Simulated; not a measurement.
# Ti2Pr2Ge2, a composed functional: a self-consistent calculation at fixed positions

Program: an electronic-structure code (development build), plane waves with its own PAW datasets. The cell matches entry 1526895 of the Crystallography Open Database, at 1.009 times its volume per atom.

## Input

Lengths are in Å, energies in eV and positions fractional. Keys for the starting density, mixing and convergence are left out.

```yaml
crystal:
  lattice:
    - [4.129375, 0.0, 0.0]
    - [0.0, 4.129375, 0.0]
    - [0.0, 0.0, 7.895662]
  atoms:
    - { symbol: Ti, position: [0.75, 0.25, 0.0] }
    - { symbol: Ti, position: [0.25, 0.75, 0.0] }
    - { symbol: Pr, position: [0.25, 0.25, 0.65] }
    - { symbol: Pr, position: [0.75, 0.75, 0.35] }
    - { symbol: Ge, position: [0.25, 0.25, 0.222] }
    - { symbol: Ge, position: [0.75, 0.75, 0.778] }
kpoints:
  mp_grid: { grid: [4, 4, 3], shift: [0.0, 0.0, 0.0] }
magnetization:
  spin_polarized: false
scf:
  occupations: { method: fermi_dirac }
  lower_state_search: "off"
hamiltonian:
  pseudopotentials: { kind: paw }
  xc: { exchange: { b88: 0.41, rpw86: 0.59 }, correlation: pbe }
basis:
  ecutwfc: 420
```

## Result

- Free energy: -27626.0692 eV per cell, -4604.3449 eV per atom (its zero depends on the PAW datasets)
- Energy extrapolated to zero smearing: -27625.6032 eV per cell
- Valence electrons: 78
- k-points at the start of the run: 12
- Spin: not polarised

Electrons near each atom are the smooth valence density's integral over a sphere (radii in Å: Ti 1.40, Pr 1.40, Ge 1.40). The spheres may overlap, only waves up to 11 Å⁻¹ are summed, and the values aren't ionic charges.

| Atom | Electrons |
|---|---|
| Ti 1 | 10.93 |
| Ti 2 | 10.93 |
| Pr 3 | 10.46 |
| Pr 4 | 10.46 |
| Ge 5 | 13.13 |
| Ge 6 | 13.13 |

Long-wave Fourier components of the smooth valence density, as its integral over the cell times exp(-iG·r), in electrons:

| h k l | d, Å | Re | Im |
|---|---|---|---|
| 0 0 1 | 7.896 | 13.4 | 0.00 |
| 0 0 2 | 3.948 | -8.24 | 0.00 |
| 0 1 1 | 3.659 | -9.68 | 0.00 |
| 0 1 -1 | 3.659 | 9.68 | 0.00 |
| 1 0 1 | 3.659 | -9.68 | 0.00 |
| 1 0 -1 | 3.659 | 9.68 | 0.00 |
| 1 1 0 | 2.920 | -15.6 | 0.00 |
| 1 -1 0 | 2.920 | 15.6 | 0.00 |
| 0 1 2 | 2.854 | -16.2 | 0.00 |
| 0 1 -2 | 2.854 | 16.2 | 0.00 |
| 1 0 2 | 2.854 | -16.2 | 0.00 |
| 1 0 -2 | 2.854 | 16.2 | 0.00 |
| 1 1 1 | 2.739 | 15.9 | 0.00 |
| 1 1 -1 | 2.739 | 15.9 | 0.00 |

This state isn't known to be the ground state.
